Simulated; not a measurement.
# Se4Br4Hg6, PBE: a self-consistent calculation at fixed positions

Program: an electronic-structure code (development build), plane waves with its own PAW datasets. The cell is a known structure type with other elements put in, then strained and with its atoms displaced. It was generated, and needn't be a real material.

## Input

Lengths are in Å, energies in eV and positions fractional. Keys for the starting density, mixing and convergence are left out.

```yaml
crystal:
  lattice:
    - [-4.811181, 4.624682, 4.529977]
    - [4.79511, -4.647802, 4.537025]
    - [4.784644, 4.621264, -4.553097]
  atoms:
    - { symbol: Se, position: [0.081212, 0.053228, 0.056172] }
    - { symbol: Se, position: [0.495492, 0.975744, 0.427404] }
    - { symbol: Se, position: [0.436427, 0.511753, 0.968809] }
    - { symbol: Se, position: [0.008104, 0.46363, 0.503551] }
    - { symbol: Br, position: [0.568036, 0.571426, 0.59716] }
    - { symbol: Br, position: [0.526492, 0.008226, 0.925974] }
    - { symbol: Br, position: [0.981907, 0.493882, 0.011096] }
    - { symbol: Br, position: [0.001464, 0.984456, 0.520041] }
    - { symbol: Hg, position: [0.249239, 0.533044, 0.342024] }
    - { symbol: Hg, position: [0.753009, 0.943869, 0.152799] }
    - { symbol: Hg, position: [0.322856, 0.2288, 0.55472] }
    - { symbol: Hg, position: [0.137273, 0.714194, 0.907529] }
    - { symbol: Hg, position: [0.569745, 0.295706, 0.265441] }
    - { symbol: Hg, position: [0.964415, 0.198513, 0.74817] }
kpoints:
  mp_grid: { grid: [3, 3, 3], shift: [0.5, 0.5, 0.5] }
magnetization:
  spin_polarized: false
scf:
  occupations: { method: fermi_dirac }
  lower_state_search: "off"
hamiltonian:
  pseudopotentials: { kind: paw }
  xc: pbe
basis:
  ecutwfc: 420
```

## Result

- Free energy: -115887.4040 eV per cell, -8277.6717 eV per atom (its zero depends on the PAW datasets)
- Energy extrapolated to zero smearing: -115887.3777 eV per cell
- Valence electrons: 212
- k-points at the start of the run: 14
- Spin: not polarised

Electrons near each atom are the smooth valence density's integral over a sphere (radii in Å: Se 1.40, Br 1.40, Hg 1.40). The spheres may overlap, only waves up to 11 Å⁻¹ are summed, and the values aren't ionic charges.

| Atom | Electrons |
|---|---|
| Se 1 | 14.79 |
| Se 2 | 14.77 |
| Se 3 | 14.78 |
| Se 4 | 14.85 |
| Br 5 | 6.12 |
| Br 6 | 6.11 |
| Br 7 | 6.28 |
| Br 8 | 6.31 |
| Hg 9 | 18.53 |
| Hg 10 | 18.49 |
| Hg 11 | 18.54 |
| Hg 12 | 18.55 |
| Hg 13 | 18.38 |
| Hg 14 | 18.61 |

Long-wave Fourier components of the smooth valence density, as its integral over the cell times exp(-iG·r), in electrons:

| h k l | d, Å | Re | Im |
|---|---|---|---|
| 1 -1 0 | 6.671 | -0.33 | 25.7 |
| 0 0 1 | 6.634 | -2.50 | -15.8 |
| 1 0 -1 | 6.596 | 2.25 | -20.0 |
| 0 1 0 | 6.574 | -1.70 | -26.7 |
| 0 1 -1 | 6.490 | 9.66 | 32.6 |
| 1 0 0 | 6.457 | 4.93 | -28.0 |
| 1 -1 -1 | 4.790 | 13.3 | -0.89 |
| 1 -1 1 | 4.623 | 11.5 | 6.34 |
| 1 1 -1 | 4.533 | 7.79 | 2.22 |
| 2 -1 -1 | 3.859 | -17.8 | 22.2 |
| 1 -2 0 | 3.857 | 23.7 | 21.6 |
| 1 0 -2 | 3.851 | -23.2 | -18.4 |
| 0 1 1 | 3.835 | 12.0 | 21.3 |
| 1 -2 1 | 3.795 | -23.8 | -28.0 |

This state isn't known to be the ground state.
